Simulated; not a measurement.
# NbF6Rb2, a composed functional: a self-consistent calculation at fixed positions

Program: an electronic-structure code (development build), plane waves with its own PAW datasets. The cell is strained, with displaced atoms. It was generated, and needn't be a real material.

## Input

Lengths are in Å, energies in eV and positions fractional. Keys for the starting density, mixing and convergence are left out.

```yaml
crystal:
  lattice:
    - [3.098992, 5.395069, -0.049938]
    - [-2.977033, 5.324656, -0.064295]
    - [0.011353, -0.052153, 4.814638]
  atoms:
    - { symbol: Nb, position: [0.003304, 0.005727, 0.984699] }
    - { symbol: F, position: [0.144802, 0.677878, 0.196875] }
    - { symbol: F, position: [0.14513, 0.1761, 0.213652] }
    - { symbol: F, position: [0.68309, 0.167591, 0.218864] }
    - { symbol: F, position: [0.802821, 0.323467, 0.787517] }
    - { symbol: F, position: [0.301336, 0.837112, 0.788055] }
    - { symbol: F, position: [0.896185, 0.826502, 0.81244] }
    - { symbol: Rb, position: [0.374815, 0.29956, 0.661979] }
    - { symbol: Rb, position: [0.633233, 0.683725, 0.290703] }
kpoints:
  mp_grid: { grid: [4, 4, 4], shift: [0.0, 0.0, 0.5] }
magnetization:
  spin_polarized: false
scf:
  occupations: { method: fermi_dirac }
  lower_state_search: "off"
hamiltonian:
  pseudopotentials: { kind: paw }
  xc:
    exchange: { pbe: { weight: 1.0, kappa: 1.159, mu: 0.1928 } }
    correlation: lyp
basis:
  ecutwfc: 420
```

## Result

- Free energy: -15902.3920 eV per cell, -1766.9324 eV per atom (its zero depends on the PAW datasets)
- Energy extrapolated to zero smearing: -15902.2798 eV per cell
- Valence electrons: 73
- k-points at the start of the run: 32
- Spin: not polarised

Electrons near each atom are the smooth valence density's integral over a sphere (radii in Å: Nb 1.40, F 0.96, Rb 1.40). The spheres may overlap, only waves up to 11 Å⁻¹ are summed, and the values aren't ionic charges.

| Atom | Electrons |
|---|---|
| Nb 1 | 12.60 |
| F 2 | 6.73 |
| F 3 | 6.73 |
| F 4 | 6.72 |
| F 5 | 6.75 |
| F 6 | 6.79 |
| F 7 | 6.86 |
| Rb 8 | 7.46 |
| Rb 9 | 7.44 |

Long-wave Fourier components of the smooth valence density, as its integral over the cell times exp(-iG·r), in electrons:

| h k l | d, Å | Re | Im |
|---|---|---|---|
| 1 1 0 | 5.358 | 15.9 | 1.37 |
| 1 0 0 | 5.338 | 11.4 | -0.43 |
| 0 1 0 | 5.233 | 11.9 | -0.82 |
| 0 0 1 | 4.814 | 14.8 | -0.20 |
| 1 1 -1 | 3.620 | 12.6 | -4.22 |
| 1 0 -1 | 3.586 | 14.2 | -0.20 |
| 0 1 -1 | 3.570 | 11.7 | 1.26 |
| 1 0 1 | 3.564 | 13.4 | 1.32 |
| 1 1 1 | 3.543 | 11.4 | 4.21 |
| 0 1 1 | 3.517 | 9.15 | 3.87 |
| 2 1 0 | 3.111 | 5.52 | 4.79 |
| 1 2 0 | 3.049 | 4.62 | 0.15 |
| 1 -1 0 | 3.037 | 3.16 | -4.35 |
| 2 2 0 | 2.679 | -12.2 | 0.17 |

This state isn't known to be the ground state.
